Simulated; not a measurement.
# PdTe2, r2SCAN: a self-consistent calculation at fixed positions

Program: an electronic-structure code (development build), plane waves with its own PAW datasets. The cell is strained, with displaced atoms. It was generated, and needn't be a real material.

## Input

Lengths are in Å, energies in eV and positions fractional. Keys for the starting density, mixing and convergence are left out.

```yaml
crystal:
  lattice:
    - [1.986382, 3.398147, 0.004482]
    - [-1.951027, 3.377734, -0.007923]
    - [0.015753, -0.002523, 4.995563]
  atoms:
    - { symbol: Pd, position: [0.006098, 0.007206, 0.99858] }
    - { symbol: Te, position: [0.329007, 0.324238, 0.240995] }
    - { symbol: Te, position: [0.658264, 0.659512, 0.746393] }
kpoints:
  mp_grid: { grid: [5, 5, 4], shift: [0.5, 0.0, 0.5] }
magnetization:
  spin_polarized: false
scf:
  occupations: { method: fermi_dirac }
  lower_state_search: "off"
hamiltonian:
  pseudopotentials: { kind: paw }
  xc: r2scan
basis:
  ecutwfc: 500
```

## Result

- Free energy: -20975.7938 eV per cell, -6991.9313 eV per atom (its zero depends on the PAW datasets)
- Energy extrapolated to zero smearing: -20975.7709 eV per cell
- Valence electrons: 50
- k-points at the start of the run: 50
- Spin: not polarised

Electrons near each atom are the smooth valence density's integral over a sphere (radii in Å: Pd 1.40, Te 1.40). The spheres may overlap, only waves up to 11 Å⁻¹ are summed, and the values aren't ionic charges.

| Atom | Electrons |
|---|---|
| Pd 1 | 17.79 |
| Te 2 | 14.25 |
| Te 3 | 14.22 |

Long-wave Fourier components of the smooth valence density, as the integral over the cell of the density times exp(-iG·r), in electrons:

| h k l | d, Å | Re | Im |
|---|---|---|---|
| 0 0 1 | 4.995 | 15.6 | 0.15 |
| 1 0 0 | 3.420 | 2.19 | -0.91 |
| 0 1 0 | 3.389 | 2.52 | -1.09 |
| 1 1 0 | 3.388 | 2.53 | -1.98 |
| 1 0 1 | 2.828 | -4.28 | -1.56 |
| 1 0 -1 | 2.815 | 26.1 | -0.52 |
| 0 1 -1 | 2.812 | 26.2 | -0.43 |
| 1 1 -1 | 2.805 | -4.49 | -1.83 |
| 1 1 1 | 2.803 | 26.0 | 1.13 |
| 0 1 1 | 2.797 | -4.39 | -1.80 |
| 0 0 2 | 2.498 | -5.79 | -1.07 |
| 1 0 2 | 2.022 | 13.3 | 0.53 |
| 0 1 -2 | 2.016 | 13.8 | -0.66 |
| 1 0 -2 | 2.012 | 13.9 | -0.68 |

This state isn't known to be the ground state.
